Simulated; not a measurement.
# Au2YbSi2, PBE: a self-consistent calculation at fixed positions

Program: an electronic-structure code (development build), plane waves with its own PAW datasets. The cell is strained, with displaced atoms. It was generated, and needn't be a real material.

## Input

Lengths are in Å, energies in eV and positions fractional. Keys for the starting density, mixing and convergence are left out.

```yaml
crystal:
  lattice:
    - [0.015136, 4.266125, 0.006971]
    - [4.276644, 0.015136, 0.006446]
    - [2.138334, 2.13246, -4.98493]
  atoms:
    - { symbol: Au, position: [0.753916, 0.266617, 0.482826] }
    - { symbol: Au, position: [0.238394, 0.714441, 0.501053] }
    - { symbol: Yb, position: [0.977854, 0.978624, 0.016818] }
    - { symbol: Si, position: [0.36111, 0.357053, 0.235654] }
    - { symbol: Si, position: [0.59243, 0.590993, 0.791342] }
kpoints:
  mp_grid: { grid: [5, 5, 4], shift: [0.5, 0.0, 0.0] }
magnetization:
  spin_polarized: false
scf:
  occupations: { method: fermi_dirac }
  lower_state_search: "off"
hamiltonian:
  pseudopotentials: { kind: paw }
  xc: pbe
basis:
  ecutwfc: 420
```

## Result

- Free energy: -41367.7043 eV per cell, -8273.5409 eV per atom (its zero depends on the PAW datasets)
- Energy extrapolated to zero smearing: -41367.6497 eV per cell
- Valence electrons: 70
- k-points at the start of the run: 51
- Spin: not polarised

Electrons near each atom are the smooth valence density's integral over a sphere (radii in Å: Au 1.40, Yb 1.40, Si 1.40). The spheres may overlap, only waves up to 11 Å⁻¹ are summed, and the values aren't ionic charges.

| Atom | Electrons |
|---|---|
| Au 1 | 18.08 |
| Au 2 | 18.06 |
| Yb 3 | 22.02 |
| Si 4 | 3.81 |
| Si 5 | 3.58 |

Long-wave Fourier components of the smooth valence density, as its integral over the cell times exp(-iG·r), in electrons:

| h k l | d, Å | Re | Im |
|---|---|---|---|
| 0 0 1 | 4.992 | -10.2 | -3.84 |
| 0 1 0 | 3.935 | 11.2 | 1.78 |
| 1 0 0 | 3.928 | 17.1 | 2.23 |
| 0 1 1 | 3.927 | 18.7 | 0.62 |
| 1 0 1 | 3.918 | 16.0 | 0.45 |
| 1 1 1 | 3.031 | -4.70 | 0.14 |
| 1 -1 0 | 3.010 | -4.72 | 0.88 |
| 0 1 -1 | 2.630 | 19.8 | 3.77 |
| 1 0 -1 | 2.628 | 13.0 | 3.86 |
| 0 1 2 | 2.623 | 14.5 | -1.33 |
| 1 0 2 | 2.620 | 14.2 | -1.27 |
| 1 1 0 | 2.596 | 34.2 | 5.73 |
| 1 1 2 | 2.586 | 34.9 | 4.65 |
| 1 -1 -1 | 2.578 | 35.0 | -0.07 |

This state isn't known to be the ground state.
